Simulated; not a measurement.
# Cu2Si2Sm2, PBE: a self-consistent calculation at fixed positions

Program: an electronic-structure code (development build), plane waves with its own PAW datasets. The cell matches entry 1542216 of the Crystallography Open Database, at 1.022 times its volume per atom.

## Input

Lengths are in Å, energies in eV and positions fractional. Keys for the starting density, mixing and convergence are left out.

```yaml
crystal:
  lattice:
    - [4.21531924, 0.0, 0.0]
    - [-2.10765962, 3.65057726, 0.0]
    - [0.0, 0.0, 7.72455992]
  atoms:
    - { symbol: Cu, position: [0.3333, 0.6667, 0.25], spin: 1.0 }
    - { symbol: Cu, position: [0.6666, 0.3333, 0.75], spin: -1.0 }
    - { symbol: Si, position: [0.3333, 0.6667, 0.75], spin: 0.0 }
    - { symbol: Si, position: [0.6666, 0.3333, 0.25], spin: 0.0 }
    - { symbol: Sm, position: [0.0, 0.0, 0.0], spin: 5.0 }
    - { symbol: Sm, position: [0.0, 0.0, 0.5], spin: -5.0 }
kpoints:
  mp_grid: { grid: [5, 5, 3], shift: [0.0, 0.0, 0.5] }
magnetization:
  spin_polarized: true
scf:
  occupations: { method: methfessel_paxton, width: 0.0494 }
hamiltonian:
  pseudopotentials: { kind: paw }
  xc: pbe
basis:
  ecutwfc: 420
```

## Result

- Free energy: -31013.8231 eV per cell, -5168.9705 eV per atom (its zero depends on the PAW datasets)
- Energy extrapolated to zero smearing: -31013.8219 eV per cell
- Valence electrons: 78
- k-points at the start of the run: 38
- Spin: collinear
- Total spin moment of the cell: about 0.0 μB

Electrons near each atom are the smooth valence density's integral over a sphere (radii in Å: Cu 1.40, Si 1.40, Sm 1.40). The spheres may overlap, only waves up to 11 Å⁻¹ are summed, and the values aren't ionic charges. The spin moments are the program's own, from other spheres that don't overlap.

| Atom | Electrons | Spin moment, μB |
|---|---|---|
| Cu 1 | 18.68 | 0.00 |
| Cu 2 | 18.68 | 0.00 |
| Si 3 | 3.40 | 0.00 |
| Si 4 | 3.40 | 0.00 |
| Sm 5 | 13.72 | 5.49 |
| Sm 6 | 13.72 | -5.49 |

Long-wave Fourier components of the smooth valence density, as its integral over the cell times exp(-iG·r), in electrons:

| h k l | d, Å | Re | Im |
|---|---|---|---|
| 0 0 2 | 3.862 | -14.5 | 0.00 |
| 0 1 0 | 3.651 | 3.06 | 0.00 |
| 1 0 0 | 3.651 | 3.05 | -0.01 |
| 1 -1 0 | 3.651 | 3.06 | -0.01 |
| 0 1 1 | 3.301 | 23.8 | 0.00 |
| 0 1 -1 | 3.301 | -23.8 | 0.00 |
| 1 0 1 | 3.301 | -23.8 | -0.01 |
| 1 0 -1 | 3.301 | 23.8 | 0.01 |
| 1 -1 1 | 3.301 | 23.8 | 0.01 |
| 1 -1 -1 | 3.301 | -23.8 | -0.01 |
| 0 1 2 | 2.653 | 29.7 | 0.00 |
| 0 1 -2 | 2.653 | 29.7 | 0.00 |
| 1 0 2 | 2.653 | 29.7 | 0.00 |
| 1 0 -2 | 2.653 | 29.7 | 0.00 |

This state isn't known to be the ground state. An open f shell has many self-consistent states, and a run often ends in a higher one.
